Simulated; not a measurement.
# Eu2Lu2Cu2Te6, PBE: a self-consistent calculation at fixed positions

Program: an electronic-structure code (development build), plane waves with its own PAW datasets. The cell is strained, with displaced atoms. It was generated, and needn't be a real material.

## Input

Lengths are in Å, energies in eV and positions fractional. Keys for the starting density, mixing and convergence are left out.

```yaml
crystal:
  lattice:
    - [4.360175, -0.026506, -0.033497]
    - [2.224187, -7.335278, -0.13792]
    - [0.086732, -0.188571, -11.185407]
  atoms:
    - { symbol: Eu, position: [0.755516, 0.499776, 0.749933] }
    - { symbol: Eu, position: [0.264481, 0.505843, 0.251375] }
    - { symbol: Lu, position: [0.993703, 0.000117, 0.996363] }
    - { symbol: Lu, position: [0.99421, 0.0018, 0.499744] }
    - { symbol: Cu, position: [0.484209, 0.059393, 0.749793] }
    - { symbol: Cu, position: [0.536894, 0.939881, 0.243519] }
    - { symbol: Te, position: [0.071885, 0.836064, 0.755885] }
    - { symbol: Te, position: [0.923493, 0.159485, 0.248763] }
    - { symbol: Te, position: [0.363486, 0.284961, 0.937569] }
    - { symbol: Te, position: [0.63752, 0.717878, 0.441693] }
    - { symbol: Te, position: [0.649354, 0.717028, 0.060008] }
    - { symbol: Te, position: [0.365728, 0.28272, 0.56137] }
kpoints:
  mp_grid: { grid: [4, 3, 2], shift: [0.5, 0.0, 0.5] }
magnetization:
  spin_polarized: false
scf:
  occupations: { method: fermi_dirac }
  lower_state_search: "off"
hamiltonian:
  pseudopotentials: { kind: paw }
  xc: pbe
basis:
  ecutwfc: 420
```

## Result

- Free energy: -102127.1902 eV per cell, -8510.5992 eV per atom (its zero depends on the PAW datasets)
- Energy extrapolated to zero smearing: -102126.2401 eV per cell
- Valence electrons: 218
- k-points at the start of the run: 12
- Spin: not polarised

Electrons near each atom are the smooth valence density's integral over a sphere (radii in Å: Eu 1.40, Lu 1.40, Cu 1.40, Te 1.40). The spheres may overlap, only waves up to 11 Å⁻¹ are summed, and the values aren't ionic charges.

| Atom | Electrons |
|---|---|
| Eu 1 | 14.69 |
| Eu 2 | 14.69 |
| Lu 3 | 22.75 |
| Lu 4 | 22.75 |
| Cu 5 | 18.41 |
| Cu 6 | 18.39 |
| Te 7 | 14.25 |
| Te 8 | 14.24 |
| Te 9 | 14.18 |
| Te 10 | 14.17 |
| Te 11 | 14.19 |
| Te 12 | 14.19 |

Long-wave Fourier components of the smooth valence density, as its integral over the cell times exp(-iG·r), in electrons:

| h k l | d, Å | Re | Im |
|---|---|---|---|
| 0 0 1 | 11.180 | 1.16 | 1.01 |
| 0 1 0 | 7.319 | 52.8 | 0.59 |
| 0 1 1 | 6.219 | 11.0 | 0.85 |
| 0 1 -1 | 6.032 | -9.23 | 0.86 |
| 0 0 2 | 5.590 | -6.71 | 0.54 |
| 0 1 2 | 4.515 | 14.7 | -0.49 |
| 0 1 -2 | 4.373 | 14.8 | -0.09 |
| 1 1 0 | 4.192 | -0.07 | 4.71 |
| 1 0 0 | 4.165 | -2.24 | 4.79 |
| 1 1 1 | 3.956 | -9.60 | -0.49 |
| 1 0 1 | 3.909 | 5.99 | 1.65 |
| 1 0 -1 | 3.897 | -4.71 | -0.55 |
| 1 1 -1 | 3.894 | 8.07 | 1.99 |
| 0 0 3 | 3.727 | -3.63 | 1.64 |

This state isn't known to be the ground state.
